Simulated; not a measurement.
# EuF3Rb, r2SCAN: a self-consistent calculation at fixed positions

Program: an electronic-structure code (development build), plane waves with its own PAW datasets. The cell is a known structure type with other elements put in, at an estimated volume. It was generated, and needn't be a real material.

## Input

Lengths are in Å, energies in eV and positions fractional. Keys for the starting density, mixing and convergence are left out.

```yaml
crystal:
  lattice:
    - [5.06220629, 0.0, 0.0]
    - [0.0, 5.06220629, 0.0]
    - [0.0, 0.0, 5.06220629]
  atoms:
    - { symbol: Eu, position: [0.0, 0.0, 0.0], spin: 7.0 }
    - { symbol: F, position: [0.5, 0.0, 0.0] }
    - { symbol: F, position: [0.0, 0.5, 0.0] }
    - { symbol: F, position: [0.0, 0.0, 0.5] }
    - { symbol: Rb, position: [0.5, 0.5, 0.5] }
kpoints:
  mp_grid: { grid: [4, 4, 4], shift: [0.0, 0.0, 0.0] }
magnetization:
  spin_polarized: true
scf:
  occupations: { method: fermi_dirac }
hamiltonian:
  pseudopotentials: { kind: paw }
  xc: r2scan
basis:
  ecutwfc: 500
```

## Result

- Free energy: -14495.9381 eV per cell, -2899.1876 eV per atom (its zero depends on the PAW datasets)
- Energy extrapolated to zero smearing: -14495.9154 eV per cell
- Valence electrons: 47
- k-points at the start of the run: 10
- Spin: collinear
- Total spin moment of the cell: about 7.0 μB

Electrons near each atom are the smooth valence density's integral over a sphere (radii in Å: Eu 1.40, F 0.96, Rb 1.40). The spheres may overlap, only waves up to 11 Å⁻¹ are summed, and the values aren't ionic charges. The spin moments are the program's own, from other spheres that don't overlap.

| Atom | Electrons | Spin moment, μB |
|---|---|---|
| Eu 1 | 14.75 | 6.76 |
| F 2 | 6.69 | -0.01 |
| F 3 | 6.69 | -0.01 |
| F 4 | 6.69 | -0.01 |
| Rb 5 | 7.41 | 0.01 |

Long-wave Fourier components of the smooth valence density, as its integral over the cell times exp(-iG·r), in electrons:

| h k l | d, Å | Re | Im |
|---|---|---|---|
| 0 0 1 | 5.062 | 13.6 | 0.00 |
| 0 1 0 | 5.062 | 13.6 | 0.00 |
| 1 0 0 | 5.062 | 13.6 | 0.00 |
| 0 1 1 | 3.579 | 10.2 | 0.00 |
| 0 1 -1 | 3.579 | 10.2 | 0.00 |
| 1 0 1 | 3.579 | 10.2 | 0.00 |
| 1 0 -1 | 3.579 | 10.2 | 0.00 |
| 1 1 0 | 3.579 | 10.2 | 0.00 |
| 1 -1 0 | 3.579 | 10.2 | 0.00 |
| 1 1 1 | 2.923 | -10.9 | 0.00 |
| 1 1 -1 | 2.923 | -10.9 | 0.00 |
| 1 -1 1 | 2.923 | -10.9 | 0.00 |
| 1 -1 -1 | 2.923 | -10.9 | 0.00 |
| 0 0 2 | 2.531 | 26.6 | 0.00 |

This state isn't known to be the ground state.
